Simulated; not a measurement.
# Mn4Pt4, PBE: a self-consistent calculation at fixed positions

Program: an electronic-structure code (development build), plane waves with its own PAW datasets. The cell is strained, with displaced atoms. It was generated, and needn't be a real material.

## Input

Lengths are in Å, energies in eV and positions fractional. Keys for the starting density, mixing and convergence are left out.

```yaml
crystal:
  lattice:
    - [5.649335, 2.856385, 0.024012]
    - [0.015443, 5.681885, 0.032468]
    - [0.005047, 0.021069, 3.680942]
  atoms:
    - { symbol: Mn, position: [0.012355, 0.006451, 0.038397] }
    - { symbol: Mn, position: [0.007602, 0.442982, 0.903864] }
    - { symbol: Mn, position: [0.486231, 0.241552, 0.003864] }
    - { symbol: Mn, position: [0.520602, 0.742526, 0.956208] }
    - { symbol: Pt, position: [0.22348, 0.155297, 0.495044] }
    - { symbol: Pt, position: [0.199412, 0.647722, 0.502132] }
    - { symbol: Pt, position: [0.699385, 0.420114, 0.414404] }
    - { symbol: Pt, position: [0.803767, 0.79591, 0.526879] }
kpoints:
  mp_grid: { grid: [3, 4, 5], shift: [0.5, 0.0, 0.5] }
magnetization:
  spin_polarized: false
scf:
  occupations: { method: fermi_dirac }
  lower_state_search: "off"
hamiltonian:
  pseudopotentials: { kind: paw }
  xc: pbe
basis:
  ecutwfc: 420
```

## Result

- Free energy: -65682.9308 eV per cell, -8210.3663 eV per atom (its zero depends on the PAW datasets)
- Energy extrapolated to zero smearing: -65682.6589 eV per cell
- Valence electrons: 132
- k-points at the start of the run: 31
- Spin: not polarised

Electrons near each atom are the smooth valence density's integral over a sphere (radii in Å: Mn 1.40, Pt 1.40). The spheres may overlap, only waves up to 11 Å⁻¹ are summed, and the values aren't ionic charges.

| Atom | Electrons |
|---|---|
| Mn 1 | 14.59 |
| Mn 2 | 15.30 |
| Mn 3 | 14.37 |
| Mn 4 | 14.63 |
| Pt 5 | 17.21 |
| Pt 6 | 17.33 |
| Pt 7 | 17.16 |
| Pt 8 | 17.42 |

Long-wave Fourier components of the smooth valence density, as its integral over the cell times exp(-iG·r), in electrons:

| h k l | d, Å | Re | Im |
|---|---|---|---|
| 1 0 0 | 5.641 | 7.77 | -1.76 |
| 1 1 0 | 5.086 | -5.77 | -5.11 |
| 0 1 0 | 5.064 | -8.49 | 1.60 |
| 0 0 1 | 3.681 | -5.21 | 2.11 |
| 2 1 0 | 3.144 | 2.06 | 2.48 |
| 1 -1 0 | 3.128 | 11.8 | -9.04 |
| 1 0 1 | 3.087 | -4.50 | 4.58 |
| 1 0 -1 | 3.079 | -10.8 | -2.00 |
| 1 1 1 | 2.998 | 2.46 | -18.4 |
| 0 1 1 | 2.990 | 1.75 | -12.3 |
| 1 1 -1 | 2.966 | 3.64 | 8.65 |
| 0 1 -1 | 2.965 | 13.5 | -6.10 |
| 1 2 0 | 2.841 | -0.77 | 4.33 |
| 2 0 0 | 2.821 | 5.30 | -12.5 |

This state isn't known to be the ground state.
